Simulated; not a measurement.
# Ge8Mo4, PBE: a self-consistent calculation at fixed positions

Program: an electronic-structure code (development build), plane waves with its own PAW datasets. The cell is strained, with displaced atoms. It was generated, and needn't be a real material.

## Input

Lengths are in Å, energies in eV and positions fractional. Keys for the starting density, mixing and convergence are left out.

```yaml
crystal:
  lattice:
    - [6.26378, -0.17433, -0.050406]
    - [-0.094847, 3.357569, -0.071198]
    - [-0.068198, -0.177055, 8.805592]
  atoms:
    - { symbol: Ge, position: [0.85951, 0.260135, 0.045633] }
    - { symbol: Ge, position: [0.640023, 0.759656, 0.540291] }
    - { symbol: Ge, position: [0.368905, 0.249861, 0.462084] }
    - { symbol: Ge, position: [0.128464, 0.752232, 0.961811] }
    - { symbol: Mo, position: [0.238335, 0.263211, 0.16939] }
    - { symbol: Mo, position: [0.252652, 0.713167, 0.666053] }
    - { symbol: Mo, position: [0.758229, 0.243643, 0.333641] }
    - { symbol: Mo, position: [0.75383, 0.763673, 0.831027] }
    - { symbol: Ge, position: [0.925738, 0.238113, 0.637602] }
    - { symbol: Ge, position: [0.572215, 0.752596, 0.133057] }
    - { symbol: Ge, position: [0.451854, 0.25521, 0.870593] }
    - { symbol: Ge, position: [0.053935, 0.754132, 0.378863] }
kpoints:
  mp_grid: { grid: [3, 5, 2], shift: [0.0, 0.5, 0.5] }
magnetization:
  spin_polarized: false
scf:
  occupations: { method: fermi_dirac }
  lower_state_search: "off"
hamiltonian:
  pseudopotentials: { kind: paw }
  xc: pbe
basis:
  ecutwfc: 420
```

## Result

- Free energy: -54184.5534 eV per cell, -4515.3794 eV per atom (its zero depends on the PAW datasets)
- Energy extrapolated to zero smearing: -54184.5212 eV per cell
- Valence electrons: 168
- k-points at the start of the run: 15
- Spin: not polarised

Electrons near each atom are the smooth valence density's integral over a sphere (radii in Å: Ge 1.40, Mo 1.40). The spheres may overlap, only waves up to 11 Å⁻¹ are summed, and the values aren't ionic charges.

| Atom | Electrons |
|---|---|
| Ge 1 | 13.52 |
| Ge 2 | 13.49 |
| Ge 3 | 13.43 |
| Ge 4 | 13.40 |
| Mo 5 | 12.76 |
| Mo 6 | 12.79 |
| Mo 7 | 12.95 |
| Mo 8 | 12.96 |
| Ge 9 | 13.28 |
| Ge 10 | 13.19 |
| Ge 11 | 13.17 |
| Ge 12 | 13.27 |

Long-wave Fourier components of the smooth valence density, as its integral over the cell times exp(-iG·r), in electrons:

| h k l | d, Å | Re | Im |
|---|---|---|---|
| 0 0 1 | 8.799 | -0.75 | 0.30 |
| 1 0 0 | 6.256 | 1.53 | 4.33 |
| 1 0 -1 | 5.141 | 1.05 | 1.91 |
| 1 0 1 | 5.057 | 0.51 | -0.71 |
| 0 0 2 | 4.399 | 15.8 | -1.03 |
| 1 0 -2 | 3.629 | -0.24 | -0.82 |
| 1 0 2 | 3.569 | -0.09 | -1.06 |
| 0 1 0 | 3.352 | -0.64 | -0.19 |
| 0 1 -1 | 3.177 | 8.17 | -0.29 |
| 2 0 0 | 3.128 | -9.26 | -0.15 |
| 0 1 1 | 3.089 | -9.68 | -0.90 |
| 1 -1 0 | 3.026 | 0.19 | 2.65 |
| 2 0 -1 | 2.964 | 11.7 | -3.92 |
| 0 0 3 | 2.933 | -1.30 | -2.26 |

This state isn't known to be the ground state.
